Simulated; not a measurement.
# K2H8Al2, r2SCAN: a self-consistent calculation at fixed positions

Program: an electronic-structure code (development build), plane waves with its own PAW datasets. The cell is a slab in vacuum. It was generated, and needn't be a real material.

## Input

Lengths are in Å, energies in eV and positions fractional. Keys for the starting density, mixing and convergence are left out.

```yaml
crystal:
  lattice:
    - [7.30478, 0.0, 0.0]
    - [1.987727, 4.959132, 0.0]
    - [0.0, 0.0, 20.95487078]
  atoms:
    - { symbol: K, position: [0.972714, 0.198672, 0.52025394] }
    - { symbol: K, position: [0.316789, 0.600927, 0.46521838] }
    - { symbol: H, position: [0.026378, 0.815055, 0.45332199] }
    - { symbol: H, position: [0.656309, 0.147996, 0.54645065] }
    - { symbol: H, position: [0.12771, 0.584675, 0.57254772] }
    - { symbol: H, position: [0.702011, 0.665805, 0.59436639] }
    - { symbol: H, position: [0.314575, 0.011091, 0.55005399] }
    - { symbol: H, position: [0.701156, 0.590738, 0.44887498] }
    - { symbol: H, position: [0.145659, 0.266124, 0.43287837] }
    - { symbol: H, position: [0.618466, 0.202237, 0.4097613] }
    - { symbol: Al, position: [0.758583, 0.892398, 0.40563362] }
    - { symbol: Al, position: [0.496271, 0.994818, 0.59092016] }
kpoints:
  mp_grid: { grid: [3, 4, 1], shift: [0.0, 0.5, 0.0] }
magnetization:
  spin_polarized: false
scf:
  occupations: { method: fermi_dirac, width: 0.1291 }
  lower_state_search: "off"
hamiltonian:
  pseudopotentials: { kind: paw }
  xc: r2scan
efield:
  axis: 3
  dipole_correction: true
  amplitude: -0.223
basis:
  ecutwfc: 500
```

## Result

- Free energy: -4286.8088 eV per cell, -357.2341 eV per atom (its zero depends on the PAW datasets)
- Energy extrapolated to zero smearing: -4286.7151 eV per cell
- Valence electrons: 32
- k-points at the start of the run: 6
- Spin: not polarised

Electrons near each atom are the smooth valence density's integral over a sphere (radii in Å: K 1.40, H 0.66, Al 1.40). The spheres may overlap, only waves up to 11 Å⁻¹ are summed, and the values aren't ionic charges.

| Atom | Electrons |
|---|---|
| K 1 | 7.87 |
| K 2 | 7.88 |
| H 3 | 0.61 |
| H 4 | 0.61 |
| H 5 | 0.54 |
| H 6 | 0.59 |
| H 7 | 0.71 |
| H 8 | 0.57 |
| H 9 | 0.58 |
| H 10 | 0.67 |
| Al 11 | 1.75 |
| Al 12 | 1.92 |

Long-wave Fourier components of the smooth valence density, as its integral over the cell times exp(-iG·r), in electrons:

| h k l | d, Å | Re | Im |
|---|---|---|---|
| 0 0 1 | 20.955 | -29.6 | -0.71 |
| 0 0 2 | 10.477 | 23.3 | 1.34 |
| 0 0 3 | 6.985 | -15.4 | -1.81 |
| 1 0 0 | 6.780 | 2.85 | -3.19 |
| 1 0 1 | 6.451 | -3.74 | 3.82 |
| 1 0 -1 | 6.451 | -2.54 | 3.08 |
| 1 0 2 | 5.692 | 5.24 | -5.01 |
| 1 0 -2 | 5.692 | 2.41 | -3.02 |
| 0 0 4 | 5.239 | 8.20 | 2.03 |
| 1 1 0 | 4.982 | 5.80 | -1.06 |
| 0 1 0 | 4.959 | -1.07 | -1.60 |
| 1 0 3 | 4.865 | -6.95 | 6.29 |
| 1 0 -3 | 4.865 | -2.01 | 2.42 |
| 1 1 1 | 4.847 | -3.89 | -0.27 |

This state isn't known to be the ground state.
